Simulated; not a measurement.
# EuS2Rb, a composed functional: a self-consistent calculation at fixed positions

Program: an electronic-structure code (development build), plane waves with its own PAW datasets. The cell matches entry 4030795 of the Crystallography Open Database, at 0.995 times its volume per atom.

## Input

Lengths are in Å, energies in eV and positions fractional. Keys for the starting density, mixing and convergence are left out.

```yaml
crystal:
  lattice:
    - [2.059686, 3.567479, 0.0]
    - [-2.059686, 3.567479, 0.0]
    - [-2.059686, 1.189156, 7.617742]
  atoms:
    - { symbol: Eu, position: [0.5, 0.0, 0.5], spin: 7.0 }
    - { symbol: S, position: [0.2319, 0.5362, 0.6957], spin: 0.0 }
    - { symbol: S, position: [0.7681, 0.4638, 0.3043], spin: 0.0 }
    - { symbol: Rb, position: [0.0, 0.0, 0.0], spin: 0.0 }
kpoints:
  mp_grid: { grid: [3, 3, 1], shift: [0, 0, 0] }
magnetization:
  spin_polarized: true
scf:
  occupations: { method: fermi_dirac }
hamiltonian:
  pseudopotentials: { kind: paw }
  xc: { exchange: pbesol, correlation: pbesol, exx: { coeff: 0.136 } }
basis:
  ecutwfc: 420
```

## Result

The hybrid ran on the mesh above. Its free energy and density were then corrected to a 5×5×3 mesh, by adding the change that a PBEsol run showed between the two meshes.

- Free energy: -13688.7565 eV per cell, -3422.1891 eV per atom (its zero depends on the PAW datasets)
- Valence electrons: 38
- k-points at the start of the run: 4
- Spin: collinear
- Total spin moment of the cell: about 6.0 μB

Electrons near each atom are the smooth valence density's integral over a sphere (radii in Å: Eu 1.40, S 1.32, Rb 1.40). The spheres may overlap, only waves up to 11 Å⁻¹ are summed, and the values aren't ionic charges. The spin moments are the program's own, from other spheres that don't overlap.

| Atom | Electrons | Spin moment, μB |
|---|---|---|
| Eu 1 | 14.65 | 6.21 |
| S 2 | 5.35 | -0.12 |
| S 3 | 5.35 | -0.12 |
| Rb 4 | 7.47 | -0.01 |

Long-wave Fourier components of the smooth valence density, as its integral over the cell times exp(-iG·r), in electrons:

| h k l | d, Å | Re | Im |
|---|---|---|---|
| 0 0 1 | 7.618 | -11.1 | 0.00 |
| 0 0 2 | 3.809 | 10.9 | 0.00 |
| 1 1 0 | 3.525 | -5.02 | 0.00 |
| 0 1 1 | 3.525 | -5.03 | 0.00 |
| 1 0 0 | 3.525 | -5.02 | 0.00 |
| 1 1 1 | 3.405 | 9.08 | 0.00 |
| 0 1 0 | 3.405 | 9.07 | 0.00 |
| 1 0 -1 | 3.405 | 9.08 | 0.00 |
| 1 1 -1 | 3.026 | 18.8 | 0.00 |
| 1 0 1 | 3.026 | 18.8 | 0.00 |
| 0 1 2 | 3.026 | 18.8 | 0.00 |
| 0 1 -1 | 2.812 | -2.66 | 0.00 |
| 1 0 -2 | 2.812 | -2.66 | 0.00 |
| 1 1 2 | 2.812 | -2.66 | 0.00 |

This state isn't known to be the ground state.
